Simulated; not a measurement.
# FeS, PBE: a self-consistent calculation at fixed positions

Program: an electronic-structure code (development build), plane waves with its own PAW datasets. The cell is a known structure type with other elements put in, then strained and with its atoms displaced. It was generated, and needn't be a real material.

## Input

Lengths are in Å, energies in eV and positions fractional. Keys for the starting density, mixing and convergence are left out.

```yaml
crystal:
  lattice:
    - [3.3e-05, 2.469582, 2.465957]
    - [2.461936, 0.002037, 2.463953]
    - [2.463261, 2.468903, 0.000712]
  atoms:
    - { symbol: Fe, position: [0.903921, 0.007109, 0.052139] }
    - { symbol: S, position: [0.56797, 0.489584, 0.387133] }
kpoints:
  mp_grid: { grid: [6, 6, 6], shift: [0.5, 0.5, 0.0] }
magnetization:
  spin_polarized: false
scf:
  occupations: { method: fermi_dirac }
  lower_state_search: "off"
hamiltonian:
  pseudopotentials: { kind: paw }
  xc: pbe
basis:
  ecutwfc: 420
```

## Result

- Free energy: -5382.1099 eV per cell, -2691.0549 eV per atom (its zero depends on the PAW datasets)
- Energy extrapolated to zero smearing: -5382.0605 eV per cell
- Valence electrons: 22
- k-points at the start of the run: 108
- Spin: not polarised

Electrons near each atom are the smooth valence density's integral over a sphere (radii in Å: Fe 1.40, S 1.32). The spheres may overlap, only waves up to 11 Å⁻¹ are summed, and the values aren't ionic charges.

| Atom | Electrons |
|---|---|
| Fe 1 | 15.93 |
| S 2 | 5.64 |

Long-wave Fourier components of the smooth valence density, as the integral over the cell of the density times exp(-iG·r), in electrons:

| h k l | d, Å | Re | Im |
|---|---|---|---|
| 1 1 1 | 2.848 | 8.60 | 1.73 |
| 1 0 0 | 2.848 | 6.93 | 7.39 |
| 0 0 1 | 2.846 | 8.69 | -5.23 |
| 0 1 0 | 2.844 | 8.74 | -0.67 |
| 1 0 1 | 2.468 | 11.3 | 3.21 |
| 1 1 0 | 2.465 | 10.1 | 4.78 |
| 0 1 1 | 2.463 | 10.5 | -2.56 |
| 2 1 1 | 1.745 | 5.22 | 5.39 |
| 1 1 2 | 1.744 | 7.40 | -0.43 |
| 0 1 -1 | 1.743 | 7.26 | 1.84 |
| 1 -1 0 | 1.743 | 6.07 | 4.25 |
| 1 0 -1 | 1.742 | 4.41 | 5.55 |
| 1 2 1 | 1.742 | 7.43 | 1.48 |
| 2 1 2 | 1.488 | 5.19 | 2.87 |

This state isn't known to be the ground state. Spin polarisation was switched off, and a magnetic state may lie much lower.
